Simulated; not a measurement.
# In12Co4, PBE +U: a self-consistent calculation at fixed positions

Program: an electronic-structure code (development build), plane waves with its own PAW datasets. The cell is a slab in vacuum. It was generated, and needn't be a real material.

## Input

Lengths are in Å, energies in eV and positions fractional. Keys for the starting density, mixing and convergence are left out.

```yaml
crystal:
  lattice:
    - [6.909492, 0.0, 0.0]
    - [-0.020984, -9.366974, 0.0]
    - [0.0, 0.0, 21.02118631]
  atoms:
    - { symbol: In, position: [0.994354, 0.154208, 0.47696156] }
    - { symbol: In, position: [0.024907, 0.811439, 0.40710807] }
    - { symbol: In, position: [0.984928, 0.44431, 0.47741728] }
    - { symbol: In, position: [0.979854, 0.801078, 0.55223861] }
    - { symbol: In, position: [0.48841, 0.796677, 0.40435396] }
    - { symbol: In, position: [0.489466, 0.142343, 0.48284321] }
    - { symbol: In, position: [0.510606, 0.799899, 0.5485422] }
    - { symbol: In, position: [0.498689, 0.472367, 0.48880161] }
    - { symbol: In, position: [0.251325, 0.536618, 0.5863354] }
    - { symbol: In, position: [0.768151, 0.555578, 0.59129374] }
    - { symbol: In, position: [0.74666, 0.050954, 0.59463728] }
    - { symbol: In, position: [0.250528, 0.058699, 0.59564604] }
    - { symbol: Co, position: [0.252201, 0.942167, 0.47778914] }
    - { symbol: Co, position: [0.747298, 0.274065, 0.55307172] }
    - { symbol: Co, position: [0.258461, 0.634721, 0.48610605] }
    - { symbol: Co, position: [0.731005, 0.291344, 0.41331806] }
kpoints:
  mp_grid: { grid: [3, 2, 1], shift: [0.0, 0.5, 0.0] }
magnetization:
  spin_polarized: false
scf:
  occupations: { method: gaussian, width: 0.084 }
  lower_state_search: "off"
hamiltonian:
  pseudopotentials: { kind: paw }
  xc: pbe
  hubbard:
    projectors: all-electron-ortho-atomic
    sites: [{ species: Co, l: d, u_eff: 4.89 }]
efield:
  axis: 3
  dipole_correction: true
basis:
  ecutwfc: 420
```

## Result

- Free energy: -87654.6596 eV per cell, -5478.4162 eV per atom (its zero depends on the PAW datasets)
- Energy extrapolated to zero smearing: -87654.6307 eV per cell
- Valence electrons: 224
- k-points at the start of the run: 3
- Spin: not polarised

Electrons near each atom are the smooth valence density's integral over a sphere (radii in Å: In 1.40, Co 1.39). The spheres may overlap, only waves up to 11 Å⁻¹ are summed, and the values aren't ionic charges.

| Atom | Electrons |
|---|---|
| In 1 | 11.55 |
| In 2 | 11.37 |
| In 3 | 11.54 |
| In 4 | 11.46 |
| In 5 | 11.35 |
| In 6 | 11.56 |
| In 7 | 11.50 |
| In 8 | 11.63 |
| In 9 | 11.56 |
| In 10 | 11.46 |
| In 11 | 11.57 |
| In 12 | 11.37 |
| Co 13 | 16.85 |
| Co 14 | 16.79 |
| Co 15 | 17.08 |
| Co 16 | 16.28 |

Eigenvalues of the Hubbard occupation matrices (for one spin):

- Co 13 3d: 0.77 0.79 0.85 0.86 0.90
- Co 14 3d: 0.77 0.81 0.83 0.85 0.90
- Co 15 3d: 0.75 0.77 0.86 0.88 0.91
- Co 16 3d: 0.21 0.90 0.94 0.97 0.98

Long-wave Fourier components of the smooth valence density, as its integral over the cell times exp(-iG·r), in electrons:

| h k l | d, Å | Re | Im |
|---|---|---|---|
| 0 0 1 | 21.021 | -203 | 8.72 |
| 0 0 2 | 10.511 | 150 | -13.6 |
| 0 1 0 | 9.367 | 4.14 | 4.90 |
| 0 1 1 | 8.556 | -0.27 | -4.18 |
| 0 1 -1 | 8.556 | -4.92 | -2.65 |
| 0 0 3 | 7.007 | -82.3 | 12.7 |
| 0 1 2 | 6.993 | -3.49 | 1.29 |
| 0 1 -2 | 6.993 | 1.07 | -1.50 |
| 1 0 0 | 6.910 | -2.49 | -0.06 |
| 1 0 1 | 6.564 | -0.50 | 3.53 |
| 1 0 -1 | 6.564 | 5.36 | 2.07 |
| 1 0 2 | 5.774 | 4.31 | -11.0 |
| 1 0 -2 | 5.774 | -8.97 | -9.35 |
| 0 1 3 | 5.611 | 4.41 | 1.80 |

This state isn't known to be the ground state.
